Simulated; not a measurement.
# Sb6CsI, BLYP: a self-consistent calculation at fixed positions

Program: an electronic-structure code (development build), plane waves with its own PAW datasets. The cell is a known structure type with other elements put in, at an estimated volume, with no exact symmetry. It was generated, and needn't be a real material.

## Input

Lengths are in Å, energies in eV and positions fractional. Keys for the starting density, mixing and convergence are left out.

```yaml
crystal:
  lattice:
    - [6.26531221, -0.11048621, -0.07111723]
    - [-0.81913283, 6.45639761, 0.06121912]
    - [-0.7654232, -0.75748664, 6.27329545]
  atoms:
    - { symbol: Sb, position: [0.07296, 0.801598, 0.697215] }
    - { symbol: Sb, position: [0.710162, 0.074032, 0.810235] }
    - { symbol: Sb, position: [0.816406, 0.716887, 0.069715] }
    - { symbol: Sb, position: [0.911992, 0.187661, 0.305456] }
    - { symbol: Sb, position: [0.308162, 0.918431, 0.19621] }
    - { symbol: Sb, position: [0.184631, 0.308181, 0.928451] }
    - { symbol: Cs, position: [0.489175, 0.486651, 0.502882] }
    - { symbol: I, position: [0.007149, 0.01077, 0.995446] }
kpoints:
  mp_grid: { grid: [3, 3, 3], shift: [0.0, 0.5, 0.5] }
magnetization:
  spin_polarized: false
scf:
  occupations: { method: fermi_dirac }
  lower_state_search: "off"
hamiltonian:
  pseudopotentials: { kind: paw }
  xc: blyp
basis:
  ecutwfc: 420
```

## Result

- Free energy: -52201.7863 eV per cell, -6525.2233 eV per atom (its zero depends on the PAW datasets)
- Energy extrapolated to zero smearing: -52201.6633 eV per cell
- Valence electrons: 116
- k-points at the start of the run: 14
- Spin: not polarised

Electrons near each atom are the smooth valence density's integral over a sphere (radii in Å: Sb 1.40, Cs 1.40, I 1.40). The spheres may overlap, only waves up to 11 Å⁻¹ are summed, and the values aren't ionic charges.

| Atom | Electrons |
|---|---|
| Sb 1 | 13.37 |
| Sb 2 | 13.60 |
| Sb 3 | 13.52 |
| Sb 4 | 13.34 |
| Sb 5 | 13.39 |
| Sb 6 | 13.57 |
| Cs 7 | 6.71 |
| I 8 | 17.06 |

Long-wave Fourier components of the smooth valence density, as its integral over the cell times exp(-iG·r), in electrons:

| h k l | d, Å | Re | Im |
|---|---|---|---|
| 0 1 0 | 6.399 | 32.8 | -0.15 |
| 0 0 1 | 6.270 | 31.9 | 0.56 |
| 1 0 0 | 6.136 | 33.1 | 0.34 |
| 1 -1 0 | 4.825 | 16.6 | 2.93 |
| 0 1 -1 | 4.759 | 18.1 | 1.23 |
| 1 0 -1 | 4.742 | 19.0 | -2.19 |
| 0 1 1 | 4.243 | 15.4 | -0.95 |
| 1 1 0 | 4.117 | 15.9 | 2.37 |
| 1 0 1 | 4.099 | 15.5 | 1.93 |
| 1 -1 -1 | 3.876 | 17.8 | 0.41 |
| 1 -1 1 | 3.774 | 17.8 | 3.55 |
| 1 1 -1 | 3.747 | 15.6 | -0.21 |
| 1 1 1 | 3.200 | -40.5 | -0.45 |
| 0 2 0 | 3.200 | -5.49 | 1.16 |

This state isn't known to be the ground state.
